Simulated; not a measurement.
# S3Ba3, a composed functional: a self-consistent calculation at fixed positions

Program: an electronic-structure code (development build), plane waves with its own PAW datasets. The cell is a slab in vacuum. It was generated, and needn't be a real material.

## Input

Lengths are in Å, energies in eV and positions fractional. Keys for the starting density, mixing and convergence are left out.

```yaml
crystal:
  lattice:
    - [4.608353, 0.0, 0.0]
    - [0.230305, -4.604738, 0.0]
    - [0.0, 0.0, 18.117577]
  atoms:
    - { symbol: S, position: [0.264482, 0.791886, 0.086734] }
    - { symbol: S, position: [0.698623, 0.246575, 0.261151] }
    - { symbol: S, position: [0.218609, 0.752734, 0.42284] }
    - { symbol: Ba, position: [0.752612, 0.309793, 0.092742] }
    - { symbol: Ba, position: [0.123431, 0.786155, 0.266437] }
    - { symbol: Ba, position: [0.712828, 0.292893, 0.44603] }
kpoints:
  mp_grid: { grid: [4, 4, 1], shift: [0.0, 0.0, 0.0] }
magnetization:
  spin_polarized: false
scf:
  occupations: { method: fermi_dirac }
  lower_state_search: "off"
hamiltonian:
  pseudopotentials: { kind: paw }
  xc: { exchange: r2scan, correlation: pbe }
basis:
  ecutwfc: 500
```

## Result

- Free energy: -20622.3950 eV per cell, -3437.0658 eV per atom (its zero depends on the PAW datasets)
- Energy extrapolated to zero smearing: -20622.3950 eV per cell
- Valence electrons: 48
- k-points at the start of the run: 10
- Spin: not polarised

Electrons near each atom are the smooth valence density's integral over a sphere (radii in Å: S 1.32, Ba 1.40). The spheres may overlap, only waves up to 11 Å⁻¹ are summed, and the values aren't ionic charges.

| Atom | Electrons |
|---|---|
| S 1 | 5.30 |
| S 2 | 5.37 |
| S 3 | 5.35 |
| Ba 4 | 7.33 |
| Ba 5 | 7.40 |
| Ba 6 | 7.31 |

Long-wave Fourier components of the smooth valence density, as its integral over the cell times exp(-iG·r), in electrons:

| h k l | d, Å | Re | Im |
|---|---|---|---|
| 0 0 1 | 18.118 | -2.52 | -29.9 |
| 0 0 2 | 9.059 | 1.84 | -0.24 |
| 0 0 3 | 6.039 | -2.73 | -11.8 |
| 0 1 0 | 4.605 | -1.01 | -0.79 |
| 1 0 0 | 4.603 | 2.05 | 2.59 |
| 0 0 4 | 4.529 | 2.77 | -1.61 |
| 0 1 1 | 4.463 | 1.15 | -0.13 |
| 0 1 -1 | 4.463 | -0.18 | 0.57 |
| 1 0 1 | 4.461 | 0.74 | -2.80 |
| 1 0 -1 | 4.461 | -1.02 | 2.25 |
| 0 1 2 | 4.105 | -4.22 | -2.34 |
| 0 1 -2 | 4.105 | -0.93 | -2.86 |
| 1 0 2 | 4.103 | -1.55 | 2.30 |
| 1 0 -2 | 4.103 | -4.57 | 0.79 |

This state isn't known to be the ground state.
